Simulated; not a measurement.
# Sr2Ti2O6, r2SCAN +U: a self-consistent calculation at fixed positions

Program: an electronic-structure code (development build), plane waves with its own PAW datasets. The cell matches entry 9006864 of the Crystallography Open Database, at 0.986 times its volume per atom.

## Input

Lengths are in Å, energies in eV and positions fractional. Keys for the starting density, mixing and convergence are left out.

```yaml
crystal:
  lattice:
    - [3.88663809, 3.88663809, 0.0]
    - [0.0, 3.88663809, 3.88663809]
    - [3.88663809, 0.0, 3.88663809]
  atoms:
    - { symbol: Sr, position: [0.25, 0.25, 0.25] }
    - { symbol: Sr, position: [0.75, 0.75, 0.75] }
    - { symbol: Ti, position: [0.0, 0.0, 0.0] }
    - { symbol: Ti, position: [0.5, 0.5, 0.5] }
    - { symbol: O, position: [0.25, 0.75, 0.25] }
    - { symbol: O, position: [0.75, 0.25, 0.75] }
    - { symbol: O, position: [0.25, 0.25, 0.75] }
    - { symbol: O, position: [0.75, 0.75, 0.25] }
    - { symbol: O, position: [0.25, 0.75, 0.75] }
    - { symbol: O, position: [0.75, 0.25, 0.25] }
kpoints:
  mp_grid: { grid: [4, 4, 4], shift: [0.0, 0.0, 0.0] }
magnetization:
  spin_polarized: false
scf:
  occupations: { method: fermi_dirac }
hamiltonian:
  pseudopotentials: { kind: paw }
  xc: r2scan
  hubbard:
    projectors: all-electron-ortho-atomic
    sites: [{ species: Ti, l: d, u_eff: 4.68 }]
basis:
  ecutwfc: 500
```

## Result

- Free energy: -15541.5266 eV per cell, -1554.1527 eV per atom (its zero depends on the PAW datasets)
- Energy extrapolated to zero smearing: -15541.5266 eV per cell
- Valence electrons: 80
- k-points at the start of the run: 8
- Spin: not polarised

Electrons near each atom are the smooth valence density's integral over a sphere (radii in Å: Sr 1.40, Ti 1.40, O 0.95). The spheres may overlap, only waves up to 11 Å⁻¹ are summed, and the values aren't ionic charges.

| Atom | Electrons |
|---|---|
| Sr 1 | 8.06 |
| Sr 2 | 8.06 |
| Ti 3 | 11.99 |
| Ti 4 | 11.99 |
| O 5 | 5.82 |
| O 6 | 5.82 |
| O 7 | 5.82 |
| O 8 | 5.82 |
| O 9 | 5.82 |
| O 10 | 5.82 |

Eigenvalues of the Hubbard occupation matrices (for one spin):

- Ti 3 3d: 0.16 0.16 0.16 0.29 0.29
- Ti 4 3d: 0.16 0.16 0.16 0.29 0.29

Long-wave Fourier components of the smooth valence density, as its integral over the cell times exp(-iG·r), in electrons:

| h k l | d, Å | Re | Im |
|---|---|---|---|
| 0 1 1 | 3.887 | 15.1 | 0.00 |
| 1 0 1 | 3.887 | 15.1 | 0.00 |
| 1 1 0 | 3.887 | 15.1 | 0.00 |
| 0 1 -1 | 2.748 | 12.8 | 0.00 |
| 1 0 -1 | 2.748 | 12.8 | 0.00 |
| 1 1 2 | 2.748 | 12.8 | 0.00 |
| 1 -1 0 | 2.748 | 12.8 | 0.00 |
| 1 2 1 | 2.748 | 12.8 | 0.00 |
| 2 1 1 | 2.748 | 12.8 | 0.00 |
| 0 0 2 | 2.244 | -16.5 | 0.00 |
| 0 2 0 | 2.244 | -16.5 | 0.00 |
| 2 0 0 | 2.244 | -16.5 | 0.00 |
| 2 2 2 | 2.244 | -16.5 | 0.00 |
| 0 2 2 | 1.943 | 31.1 | 0.00 |

This state isn't known to be the ground state.
